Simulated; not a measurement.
# NaCrSe2, a composed functional: a self-consistent calculation at fixed positions

Program: an electronic-structure code (development build), plane waves with its own PAW datasets. The cell matches entry 9012111 of the Crystallography Open Database, at 0.985 times its volume per atom.

## Input

Lengths are in Å, energies in eV and positions fractional. Keys for the starting density, mixing and convergence are left out.

```yaml
crystal:
  lattice:
    - [1.856511, 3.215565, 0.0]
    - [-1.856511, 3.215565, 0.0]
    - [0.0, -2.14371, 6.763554]
  atoms:
    - { symbol: Na, position: [0.5, 0.5, 0.5] }
    - { symbol: Cr, position: [0.0, 0.0, 0.0] }
    - { symbol: Se, position: [0.2656, 0.2656, 0.7968] }
    - { symbol: Se, position: [0.7344, 0.7344, 0.2032] }
kpoints:
  mp_grid: { grid: [6, 6, 3], shift: [0.5, 0.5, 0.5] }
magnetization:
  spin_polarized: false
scf:
  occupations: { method: fermi_dirac, width: 0.0123 }
  lower_state_search: "off"
hamiltonian:
  pseudopotentials: { kind: paw }
  xc: { exchange: r2scan, correlation: pbe }
basis:
  ecutwfc: 500
```

## Result

- Free energy: -15828.3759 eV per cell, -3957.0940 eV per atom (its zero depends on the PAW datasets)
- Energy extrapolated to zero smearing: -15828.3740 eV per cell
- Valence electrons: 55
- k-points at the start of the run: 33
- Spin: not polarised

Electrons near each atom are the smooth valence density's integral over a sphere (radii in Å: Na 1.40, Cr 1.40, Se 1.40). The spheres may overlap, only waves up to 11 Å⁻¹ are summed, and the values aren't ionic charges.

| Atom | Electrons |
|---|---|
| Na 1 | 8.27 |
| Cr 2 | 13.26 |
| Se 3 | 15.18 |
| Se 4 | 15.18 |

Long-wave Fourier components of the smooth valence density, as its integral over the cell times exp(-iG·r), in electrons:

| h k l | d, Å | Re | Im |
|---|---|---|---|
| 0 0 1 | 6.764 | 13.0 | 0.00 |
| 0 0 2 | 3.382 | -2.65 | 0.00 |
| 1 0 0 | 3.176 | 0.67 | 0.00 |
| 0 1 0 | 3.176 | 0.67 | 0.00 |
| 1 1 -1 | 3.176 | 0.68 | 0.00 |
| 1 0 -1 | 3.065 | -5.59 | 0.00 |
| 0 1 -1 | 3.065 | -5.59 | 0.00 |
| 1 1 0 | 3.065 | -5.60 | 0.00 |
| 0 1 1 | 2.716 | 33.8 | 0.00 |
| 1 0 1 | 2.716 | 33.8 | 0.00 |
| 1 1 -2 | 2.716 | 33.9 | 0.00 |
| 1 0 -2 | 2.520 | -6.95 | 0.00 |
| 0 1 -2 | 2.520 | -6.95 | 0.00 |
| 1 1 1 | 2.520 | -7.00 | 0.00 |

This state isn't known to be the ground state.
